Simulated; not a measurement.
# Ge3W2, a composed functional: a self-consistent calculation at fixed positions

Program: an electronic-structure code (development build), plane waves with its own PAW datasets. The cell is a crystal's, with a point defect. It was generated, and needn't be a real material.

## Input

Lengths are in Å, energies in eV and positions fractional. Keys for the starting density, mixing and convergence are left out.

```yaml
crystal:
  lattice:
    - [3.565507, 0.023559, 0.081061]
    - [0.023559, 3.512956, -0.024927]
    - [0.166025, -0.051053, 7.320239]
  atoms:
    - { symbol: Ge, position: [0.050036, 0.459599, 0.335496] }
    - { symbol: Ge, position: [0.019454, 0.034507, 0.999507] }
    - { symbol: Ge, position: [0.553659, 0.501203, 0.985628] }
    - { symbol: W, position: [0.031602, 0.53454, 0.734833] }
    - { symbol: W, position: [0.485189, 0.02944, 0.293684] }
kpoints:
  mp_grid: { grid: [5, 5, 3], shift: [0.0, 0.0, 0.0] }
magnetization:
  spin_polarized: false
scf:
  occupations: { method: fermi_dirac }
  lower_state_search: "off"
hamiltonian:
  pseudopotentials: { kind: paw }
  xc:
    exchange: { pbe: { weight: 1.0, kappa: 1.024, mu: 0.1496 } }
    correlation: { pbe: { weight: 1.0, beta: 0.0371 } }
basis:
  ecutwfc: 420
```

## Result

- Free energy: -33421.0570 eV per cell, -6684.2114 eV per atom (its zero depends on the PAW datasets)
- Energy extrapolated to zero smearing: -33420.9855 eV per cell
- Valence electrons: 70
- k-points at the start of the run: 38
- Spin: not polarised

Electrons near each atom are the smooth valence density's integral over a sphere (radii in Å: Ge 1.40, W 1.40). The spheres may overlap, only waves up to 11 Å⁻¹ are summed, and the values aren't ionic charges.

| Atom | Electrons |
|---|---|
| Ge 1 | 13.65 |
| Ge 2 | 13.51 |
| Ge 3 | 13.54 |
| W 4 | 12.23 |
| W 5 | 12.61 |

Long-wave Fourier components of the smooth valence density, as its integral over the cell times exp(-iG·r), in electrons:

| h k l | d, Å | Re | Im |
|---|---|---|---|
| 0 0 1 | 7.314 | 14.7 | -9.49 |
| 0 0 2 | 3.657 | -0.25 | 14.5 |
| 1 0 0 | 3.562 | 10.4 | -3.63 |
| 0 1 0 | 3.512 | -10.3 | -4.63 |
| 1 0 1 | 3.262 | -5.15 | 10.4 |
| 0 1 -1 | 3.184 | 8.63 | 7.03 |
| 0 1 1 | 3.148 | -1.87 | -7.89 |
| 1 0 -1 | 3.147 | -0.70 | -2.00 |
| 1 0 2 | 2.612 | -2.01 | 6.75 |
| 0 1 -2 | 2.552 | 1.83 | 4.06 |
| 1 1 0 | 2.519 | -3.47 | -2.42 |
| 0 1 2 | 2.515 | 7.22 | -6.11 |
| 1 0 -2 | 2.496 | -5.84 | 2.63 |
| 1 -1 0 | 2.484 | -1.68 | 0.92 |

This state isn't known to be the ground state.
